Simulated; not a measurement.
# Bi4Ir2, PBE: a self-consistent calculation at fixed positions

Program: an electronic-structure code (development build), plane waves with its own PAW datasets. The cell is a known structure type with other elements put in, at an estimated volume. It was generated, and needn't be a real material.

## Input

Lengths are in Å, energies in eV and positions fractional. Keys for the starting density, mixing and convergence are left out.

```yaml
crystal:
  lattice:
    - [4.207454, 0.0, 0.0]
    - [0.0, 4.207454, 0.0]
    - [0.0, 0.0, 8.709018]
  atoms:
    - { symbol: Bi, position: [0.0, 0.0, 0.0] }
    - { symbol: Bi, position: [0.5, 0.5, 0.0] }
    - { symbol: Bi, position: [0.5, 0.0, 0.63] }
    - { symbol: Bi, position: [0.0, 0.5, 0.37] }
    - { symbol: Ir, position: [0.5, 0.0, 0.28] }
    - { symbol: Ir, position: [0.0, 0.5, 0.72] }
kpoints:
  mp_grid: { grid: [4, 4, 2], shift: [0.5, 0.5, 0.0] }
magnetization:
  spin_polarized: false
scf:
  occupations: { method: methfessel_paxton, width: 0.0368 }
  lower_state_search: "off"
hamiltonian:
  pseudopotentials: { kind: paw }
  xc: pbe
basis:
  ecutwfc: 420
```

## Result

- Free energy: -73453.5840 eV per cell, -12242.2640 eV per atom (its zero depends on the PAW datasets)
- Energy extrapolated to zero smearing: -73453.5831 eV per cell
- Valence electrons: 94
- k-points at the start of the run: 6
- Spin: not polarised

Electrons near each atom are the smooth valence density's integral over a sphere (radii in Å: Bi 1.40, Ir 1.40). The spheres may overlap, only waves up to 11 Å⁻¹ are summed, and the values aren't ionic charges.

| Atom | Electrons |
|---|---|
| Bi 1 | 12.89 |
| Bi 2 | 12.89 |
| Bi 3 | 12.69 |
| Bi 4 | 12.69 |
| Ir 5 | 15.69 |
| Ir 6 | 15.69 |

Long-wave Fourier components of the smooth valence density, as its integral over the cell times exp(-iG·r), in electrons:

| h k l | d, Å | Re | Im |
|---|---|---|---|
| 0 0 1 | 8.709 | 2.63 | 0.00 |
| 0 0 2 | 4.354 | -4.32 | 0.00 |
| 0 1 1 | 3.788 | 0.00 | -9.57 |
| 0 1 -1 | 3.788 | 0.00 | 9.57 |
| 1 0 1 | 3.788 | 0.00 | 9.57 |
| 1 0 -1 | 3.788 | 0.00 | -9.57 |
| 0 1 2 | 3.026 | 0.00 | -8.39 |
| 0 1 -2 | 3.026 | 0.00 | 8.39 |
| 1 0 2 | 3.026 | 0.00 | 8.39 |
| 1 0 -2 | 3.026 | 0.00 | -8.39 |
| 1 1 0 | 2.975 | -19.6 | 0.00 |
| 1 -1 0 | 2.975 | -19.6 | 0.00 |
| 0 0 3 | 2.903 | 37.3 | 0.00 |
| 1 1 1 | 2.815 | 28.2 | 0.00 |

This state isn't known to be the ground state.
